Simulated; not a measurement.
# Ba4Zn2N4, PBE: a self-consistent calculation at fixed positions

Program: an electronic-structure code (development build), plane waves with its own PAW datasets. The cell is disordered. It was generated, and needn't be a real material.

## Input

Lengths are in Å, energies in eV and positions fractional. Keys for the starting density, mixing and convergence are left out.

```yaml
crystal:
  lattice:
    - [5.810272, -0.283062, 0.265203]
    - [-0.179229, 6.831484, -0.04045]
    - [-0.692643, -0.080066, 6.1367]
  atoms:
    - { symbol: Ba, position: [0.178171, 0.547192, 0.97744] }
    - { symbol: Ba, position: [0.456652, 0.127197, 0.682103] }
    - { symbol: Ba, position: [0.844806, 0.499092, 0.455017] }
    - { symbol: Ba, position: [0.858639, 0.042432, 0.146192] }
    - { symbol: Zn, position: [0.470573, 0.784076, 0.342784] }
    - { symbol: Zn, position: [0.636132, 0.728229, 0.818188] }
    - { symbol: "N", position: [0.294121, 0.946605, 0.046513] }
    - { symbol: "N", position: [0.155973, 0.823076, 0.512948] }
    - { symbol: "N", position: [0.565761, 0.341356, 0.06953] }
    - { symbol: "N", position: [0.859396, 0.900794, 0.57064] }
kpoints:
  mp_grid: { grid: [3, 3, 3], shift: [0.5, 0.0, 0.5] }
magnetization:
  spin_polarized: false
scf:
  occupations: { method: cold, width: 0.087 }
  lower_state_search: "off"
hamiltonian:
  pseudopotentials: { kind: paw }
  xc: pbe
basis:
  ecutwfc: 420
```

## Result

- Free energy: -31967.0240 eV per cell, -3196.7024 eV per atom (its zero depends on the PAW datasets)
- Energy extrapolated to zero smearing: -31967.0252 eV per cell
- Valence electrons: 84
- k-points at the start of the run: 14
- Spin: not polarised

Electrons near each atom are the smooth valence density's integral over a sphere (radii in Å: Ba 1.40, Zn 1.40, N 1.02). The spheres may overlap, only waves up to 11 Å⁻¹ are summed, and the values aren't ionic charges.

| Atom | Electrons |
|---|---|
| Ba 1 | 7.41 |
| Ba 2 | 7.43 |
| Ba 3 | 7.46 |
| Ba 4 | 7.43 |
| Zn 5 | 11.14 |
| Zn 6 | 11.08 |
| N 7 | 4.45 |
| N 8 | 4.49 |
| N 9 | 4.43 |
| N 10 | 4.45 |

Long-wave Fourier components of the smooth valence density, as its integral over the cell times exp(-iG·r), in electrons:

| h k l | d, Å | Re | Im |
|---|---|---|---|
| 0 1 0 | 6.813 | 6.45 | 21.0 |
| 0 0 1 | 6.161 | 0.25 | -0.38 |
| 1 0 0 | 5.794 | -13.2 | 6.32 |
| 0 1 -1 | 4.618 | -2.05 | -5.52 |
| 1 -1 0 | 4.590 | -3.16 | 3.62 |
| 0 1 1 | 4.523 | -4.27 | -8.40 |
| 1 0 -1 | 4.370 | -0.16 | -1.21 |
| 1 1 0 | 4.256 | -2.42 | -7.48 |
| 1 0 1 | 4.085 | -6.28 | -6.00 |
| 1 -1 -1 | 3.752 | -1.84 | -3.92 |
| 1 -1 1 | 3.613 | 8.82 | 12.9 |
| 1 1 -1 | 3.609 | 7.41 | 17.4 |
| 0 2 0 | 3.407 | -5.08 | 4.79 |
| 1 1 1 | 3.404 | -2.59 | -7.04 |

This state isn't known to be the ground state.
